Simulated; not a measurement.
# Er2Li2P2, PBE: a self-consistent calculation at fixed positions

Program: an electronic-structure code (development build), plane waves with its own PAW datasets. The cell is a known structure type with other elements put in, then strained and with its atoms displaced. It was generated, and needn't be a real material.

## Input

Lengths are in Å, energies in eV and positions fractional. Keys for the starting density, mixing and convergence are left out.

```yaml
crystal:
  lattice:
    - [4.213422, 0.00718, 0.008076]
    - [0.00718, 4.241449, 0.019045]
    - [0.013469, 0.031762, 7.072654]
  atoms:
    - { symbol: Er, position: [0.009846, 0.987983, 0.002198] }
    - { symbol: Er, position: [0.512473, 0.503968, 0.994969] }
    - { symbol: Li, position: [0.518497, 0.003882, 0.664997] }
    - { symbol: Li, position: [0.9921, 0.477103, 0.335696] }
    - { symbol: P, position: [0.507473, 0.985701, 0.223521] }
    - { symbol: P, position: [0.98201, 0.498578, 0.780015] }
kpoints:
  mp_grid: { grid: [4, 4, 3], shift: [0.0, 0.5, 0.0] }
magnetization:
  spin_polarized: false
scf:
  occupations: { method: fermi_dirac }
  lower_state_search: "off"
hamiltonian:
  pseudopotentials: { kind: paw }
  xc: pbe
basis:
  ecutwfc: 420
```

## Result

- Free energy: -26095.6701 eV per cell, -4349.2783 eV per atom (its zero depends on the PAW datasets)
- Energy extrapolated to zero smearing: -26095.1864 eV per cell
- Valence electrons: 60
- k-points at the start of the run: 24
- Spin: not polarised

Electrons near each atom are the smooth valence density's integral over a sphere (radii in Å: Er 1.40, Li 1.40, P 1.39). The spheres may overlap, only waves up to 11 Å⁻¹ are summed, and the values aren't ionic charges.

| Atom | Electrons |
|---|---|
| Er 1 | 20.40 |
| Er 2 | 20.42 |
| Li 3 | 2.44 |
| Li 4 | 2.43 |
| P 5 | 4.67 |
| P 6 | 4.72 |

Long-wave Fourier components of the smooth valence density, as its integral over the cell times exp(-iG·r), in electrons:

| h k l | d, Å | Re | Im |
|---|---|---|---|
| 0 0 1 | 7.072 | 39.0 | 0.34 |
| 0 1 0 | 4.241 | -0.04 | 1.66 |
| 1 0 0 | 4.213 | 0.01 | 1.18 |
| 0 1 1 | 3.652 | -0.04 | -0.64 |
| 1 0 1 | 3.626 | -0.29 | 1.15 |
| 0 1 -1 | 3.623 | -0.16 | 4.29 |
| 1 0 -1 | 3.614 | 0.43 | -0.73 |
| 0 0 2 | 3.536 | 25.4 | 0.69 |
| 1 1 0 | 2.994 | 21.8 | -1.70 |
| 1 -1 0 | 2.984 | 21.7 | -2.37 |
| 1 1 1 | 2.766 | 28.2 | -1.01 |
| 1 -1 -1 | 2.753 | 28.0 | -3.01 |
| 1 1 -1 | 2.748 | 28.8 | -1.48 |
| 1 -1 1 | 2.746 | 28.7 | -2.53 |

This state isn't known to be the ground state.
